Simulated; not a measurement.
# LuPd3, a composed functional: a self-consistent calculation at fixed positions

Program: an electronic-structure code (development build), plane waves with its own PAW datasets. The cell is a known structure type with other elements put in, at an estimated volume. It was generated, and needn't be a real material.

## Input

Lengths are in Å, energies in eV and positions fractional. Keys for the starting density, mixing and convergence are left out.

```yaml
crystal:
  lattice:
    - [4.061168, 0.0, 0.0]
    - [0.0, 4.061168, 0.0]
    - [0.0, 0.0, 4.061168]
  atoms:
    - { symbol: Lu, position: [0.0, 0.0, 0.0] }
    - { symbol: Pd, position: [0.0, 0.5, 0.5] }
    - { symbol: Pd, position: [0.5, 0.0, 0.5] }
    - { symbol: Pd, position: [0.5, 0.5, 0.0] }
kpoints:
  mp_grid: { grid: [5, 5, 5], shift: [0.0, 0.0, 0.0] }
magnetization:
  spin_polarized: false
scf:
  occupations: { method: fermi_dirac }
  lower_state_search: "off"
hamiltonian:
  pseudopotentials: { kind: paw }
  xc: { exchange: { rpw86: 0.72, rpbe: 0.28 }, correlation: pbe }
basis:
  ecutwfc: 420
```

## Result

- Free energy: -35812.0043 eV per cell, -8953.0011 eV per atom (its zero depends on the PAW datasets)
- Energy extrapolated to zero smearing: -35811.9594 eV per cell
- Valence electrons: 79
- k-points at the start of the run: 10
- Spin: not polarised

Electrons near each atom are the smooth valence density's integral over a sphere (radii in Å: Lu 1.40, Pd 1.40). The spheres may overlap, only waves up to 11 Å⁻¹ are summed, and the values aren't ionic charges.

| Atom | Electrons |
|---|---|
| Lu 1 | 23.08 |
| Pd 2 | 17.37 |
| Pd 3 | 17.37 |
| Pd 4 | 17.37 |

Long-wave Fourier components of the smooth valence density, as its integral over the cell times exp(-iG·r), in electrons:

| h k l | d, Å | Re | Im |
|---|---|---|---|
| 0 0 1 | 4.061 | 5.79 | 0.00 |
| 0 1 0 | 4.061 | 5.79 | 0.00 |
| 1 0 0 | 4.061 | 5.79 | 0.00 |
| 0 1 1 | 2.872 | 5.49 | 0.00 |
| 0 1 -1 | 2.872 | 5.49 | 0.00 |
| 1 0 1 | 2.872 | 5.49 | 0.00 |
| 1 0 -1 | 2.872 | 5.49 | 0.00 |
| 1 1 0 | 2.872 | 5.49 | 0.00 |
| 1 -1 0 | 2.872 | 5.49 | 0.00 |
| 1 1 1 | 2.345 | 41.9 | 0.00 |
| 1 1 -1 | 2.345 | 41.9 | 0.00 |
| 1 -1 1 | 2.345 | 41.9 | 0.00 |
| 1 -1 -1 | 2.345 | 41.9 | 0.00 |
| 0 0 2 | 2.031 | 35.4 | 0.00 |

This state isn't known to be the ground state.
